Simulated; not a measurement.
# Lu2B4Co6, PBE: a self-consistent calculation at fixed positions

Program: an electronic-structure code (development build), plane waves with its own PAW datasets. The cell is a slab in vacuum. It was generated, and needn't be a real material.

## Input

Lengths are in Å, energies in eV and positions fractional. Keys for the starting density, mixing and convergence are left out.

```yaml
crystal:
  lattice:
    - [2.930522, 0.0, 0.0]
    - [0.01042, -4.946607, 0.0]
    - [0.0, 0.0, 16.718595]
  atoms:
    - { symbol: Lu, position: [0.990955, 0.916201, 0.046307] }
    - { symbol: Lu, position: [0.987674, 0.407753, 0.303216] }
    - { symbol: B, position: [0.993337, 0.418594, 0.129666] }
    - { symbol: B, position: [0.984377, 0.920287, 0.394342] }
    - { symbol: B, position: [0.990651, 0.922715, 0.217502] }
    - { symbol: B, position: [0.98489, 0.420089, 0.481441] }
    - { symbol: Co, position: [0.490386, 0.672405, 0.176244] }
    - { symbol: Co, position: [0.490855, 0.169312, 0.435762] }
    - { symbol: Co, position: [0.491247, 0.166026, 0.174608] }
    - { symbol: Co, position: [0.48873, 0.667523, 0.436275] }
    - { symbol: Co, position: [0.493642, 0.419527, 0.042021] }
    - { symbol: Co, position: [0.468639, 0.921373, 0.308419] }
kpoints:
  mp_grid: { grid: [6, 4, 1], shift: [0.0, 0.5, 0.0] }
magnetization:
  spin_polarized: false
scf:
  occupations: { method: fermi_dirac }
  lower_state_search: "off"
hamiltonian:
  pseudopotentials: { kind: paw }
  xc: pbe
basis:
  ecutwfc: 420
```

## Result

- Free energy: -60846.4706 eV per cell, -5070.5392 eV per atom (its zero depends on the PAW datasets)
- Energy extrapolated to zero smearing: -60846.3010 eV per cell
- Valence electrons: 164
- k-points at the start of the run: 12
- Spin: not polarised

Electrons near each atom are the smooth valence density's integral over a sphere (radii in Å: Lu 1.40, B 1.15, Co 1.39). The spheres may overlap, only waves up to 11 Å⁻¹ are summed, and the values aren't ionic charges.

| Atom | Electrons |
|---|---|
| Lu 1 | 22.97 |
| Lu 2 | 23.04 |
| B 3 | 3.10 |
| B 4 | 3.16 |
| B 5 | 3.17 |
| B 6 | 2.71 |
| Co 7 | 17.46 |
| Co 8 | 17.26 |
| Co 9 | 17.51 |
| Co 10 | 17.23 |
| Co 11 | 16.80 |
| Co 12 | 17.43 |

Long-wave Fourier components of the smooth valence density, as its integral over the cell times exp(-iG·r), in electrons:

| h k l | d, Å | Re | Im |
|---|---|---|---|
| 0 0 1 | 16.719 | 7.30 | -101 |
| 0 0 2 | 8.359 | 7.03 | 0.97 |
| 0 0 3 | 5.573 | 11.3 | -35.4 |
| 0 1 0 | 4.947 | 1.01 | -1.01 |
| 0 1 1 | 4.743 | 3.49 | 4.72 |
| 0 1 -1 | 4.743 | 7.75 | 3.40 |
| 0 1 2 | 4.257 | 7.58 | 0.65 |
| 0 1 -2 | 4.257 | 1.06 | 7.64 |
| 0 0 4 | 4.180 | 10.6 | -5.28 |
| 0 1 3 | 3.700 | 5.36 | -6.35 |
| 0 1 -3 | 3.700 | -2.66 | 5.27 |
| 0 0 5 | 3.344 | 5.39 | -31.5 |
| 0 1 4 | 3.193 | -3.63 | -0.89 |
| 0 1 -4 | 3.193 | -1.01 | -0.52 |

This state isn't known to be the ground state.
